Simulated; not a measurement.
# TiO3Ba, PBE: a self-consistent calculation at fixed positions

Program: an electronic-structure code (development build), plane waves with its own PAW datasets. The cell is strained, with displaced atoms. It was generated, and needn't be a real material.

## Input

Lengths are in Å, energies in eV and positions fractional. Keys for the starting density, mixing and convergence are left out.

```yaml
crystal:
  lattice:
    - [3.957497, 0.018575, -0.025406]
    - [0.018575, 3.910676, 0.012017]
    - [-0.025619, 0.012118, 3.958395]
  atoms:
    - { symbol: Ti, position: [0.51205, 0.507132, 0.515306] }
    - { symbol: O, position: [0.501673, 0.998824, 0.485049] }
    - { symbol: O, position: [0.015219, 0.515164, 0.455652] }
    - { symbol: O, position: [0.508226, 0.503858, 0.977384] }
    - { symbol: Ba, position: [0.017083, 0.001082, 0.010463] }
kpoints:
  mp_grid: { grid: [5, 5, 5], shift: [0.5, 0.5, 0.5] }
magnetization:
  spin_polarized: false
scf:
  occupations: { method: cold, width: 0.2117 }
  lower_state_search: "off"
hamiltonian:
  pseudopotentials: { kind: paw }
  xc: pbe
basis:
  ecutwfc: 420
```

## Result

- Free energy: -10159.3510 eV per cell, -2031.8702 eV per atom (its zero depends on the PAW datasets)
- Energy extrapolated to zero smearing: -10159.3510 eV per cell
- Valence electrons: 40
- k-points at the start of the run: 63
- Spin: not polarised

Electrons near each atom are the smooth valence density's integral over a sphere (radii in Å: Ti 1.40, O 0.95, Ba 1.40). The spheres may overlap, only waves up to 11 Å⁻¹ are summed, and the values aren't ionic charges.

| Atom | Electrons |
|---|---|
| Ti 1 | 12.04 |
| O 2 | 5.75 |
| O 3 | 5.73 |
| O 4 | 5.75 |
| Ba 5 | 7.50 |

Long-wave Fourier components of the smooth valence density, as its integral over the cell times exp(-iG·r), in electrons:

| h k l | d, Å | Re | Im |
|---|---|---|---|
| 0 0 1 | 3.958 | -8.33 | -0.67 |
| 1 0 0 | 3.957 | -8.53 | -0.09 |
| 0 1 0 | 3.910 | -8.47 | 1.01 |
| 1 0 -1 | 2.817 | 5.88 | 2.01 |
| 1 1 0 | 2.795 | 5.44 | -0.65 |
| 0 1 1 | 2.791 | 5.35 | -1.36 |
| 1 0 1 | 2.780 | 5.35 | -2.50 |
| 0 1 -1 | 2.773 | 5.16 | 0.05 |
| 1 -1 0 | 2.768 | 5.35 | -0.53 |
| 1 1 -1 | 2.288 | 6.44 | -2.74 |
| 1 -1 -1 | 2.283 | 6.70 | -2.46 |
| 1 1 1 | 2.278 | 6.95 | 1.81 |
| 1 -1 1 | 2.254 | 6.60 | 2.10 |
| 0 0 2 | 1.979 | 13.8 | 2.02 |

This state isn't known to be the ground state.
